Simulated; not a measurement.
# Ag4Ta2Se8K2, r2SCAN: a self-consistent calculation at fixed positions

Program: an electronic-structure code (development build), plane waves with its own PAW datasets. The cell is strained, with displaced atoms. It was generated, and needn't be a real material.

## Input

Lengths are in Å, energies in eV and positions fractional. Keys for the starting density, mixing and convergence are left out.

```yaml
crystal:
  lattice:
    - [-7.942076, 0.168572, 0.005074]
    - [-0.003723, 0.008711, 5.594808]
    - [-0.206946, 9.329002, 2.811849]
  atoms:
    - { symbol: Ag, position: [0.743157, 0.784194, 0.20736] }
    - { symbol: Ag, position: [0.251548, 0.03591, 0.785959] }
    - { symbol: Ta, position: [0.745599, 0.328589, 0.207762] }
    - { symbol: Ta, position: [0.251778, 0.527588, 0.766207] }
    - { symbol: Se, position: [0.726649, 0.445546, 0.423575] }
    - { symbol: Se, position: [0.264694, 0.878561, 0.572726] }
    - { symbol: K, position: [0.742493, 0.839573, 0.632247] }
    - { symbol: K, position: [0.232119, 0.476442, 0.362451] }
    - { symbol: Se, position: [0.763833, 0.634089, 0.008451] }
    - { symbol: Se, position: [0.258055, 0.662505, 0.989166] }
    - { symbol: Ag, position: [0.005833, 0.395309, 0.011813] }
    - { symbol: Ag, position: [0.505974, 0.394216, 0.988665] }
    - { symbol: Se, position: [0.003364, 0.045622, 0.211194] }
    - { symbol: Se, position: [0.001028, 0.250142, 0.771705] }
    - { symbol: Se, position: [0.481917, 0.045747, 0.224239] }
    - { symbol: Se, position: [0.49961, 0.287602, 0.770677] }
kpoints:
  mp_grid: { grid: [3, 4, 2], shift: [0.5, 0.5, 0.0] }
magnetization:
  spin_polarized: false
scf:
  occupations: { method: fermi_dirac }
  lower_state_search: "off"
hamiltonian:
  pseudopotentials: { kind: paw }
  xc: r2scan
basis:
  ecutwfc: 500
```

## Result

- Free energy: -97222.1603 eV per cell, -6076.3850 eV per atom (its zero depends on the PAW datasets)
- Energy extrapolated to zero smearing: -97222.1603 eV per cell
- Valence electrons: 248
- k-points at the start of the run: 12
- Spin: not polarised

Electrons near each atom are the smooth valence density's integral over a sphere (radii in Å: Ag 1.40, Ta 1.40, Se 1.40, K 1.40). The spheres may overlap, only waves up to 11 Å⁻¹ are summed, and the values aren't ionic charges.

| Atom | Electrons |
|---|---|
| Ag 1 | 18.55 |
| Ag 2 | 18.61 |
| Ta 3 | 11.64 |
| Ta 4 | 11.50 |
| Se 5 | 15.25 |
| Se 6 | 15.29 |
| K 7 | 7.79 |
| K 8 | 7.78 |
| Se 9 | 15.78 |
| Se 10 | 15.34 |
| Ag 11 | 18.54 |
| Ag 12 | 18.44 |
| Se 13 | 15.24 |
| Se 14 | 15.23 |
| Se 15 | 15.10 |
| Se 16 | 15.41 |

Long-wave Fourier components of the smooth valence density, as its integral over the cell times exp(-iG·r), in electrons:

| h k l | d, Å | Re | Im |
|---|---|---|---|
| 0 0 1 | 9.318 | 51.8 | 0.55 |
| 1 0 0 | 7.936 | -3.83 | -2.27 |
| 1 0 1 | 6.175 | 60.1 | -0.19 |
| 1 0 -1 | 5.917 | -51.0 | 4.21 |
| 0 1 1 | 5.363 | -14.2 | -13.7 |
| 0 1 0 | 5.354 | -20.5 | -18.4 |
| 0 0 2 | 4.659 | -23.5 | -6.93 |
| 1 1 1 | 4.472 | -5.86 | 18.0 |
| 1 -1 0 | 4.462 | 3.73 | -21.8 |
| 1 -1 -1 | 4.416 | 6.15 | 9.04 |
| 1 1 0 | 4.415 | 1.63 | -23.8 |
| 0 1 2 | 4.164 | -38.0 | -0.56 |
| 0 1 -1 | 4.151 | -43.8 | -5.06 |
| 1 0 2 | 4.096 | 14.9 | -2.33 |

This state isn't known to be the ground state.
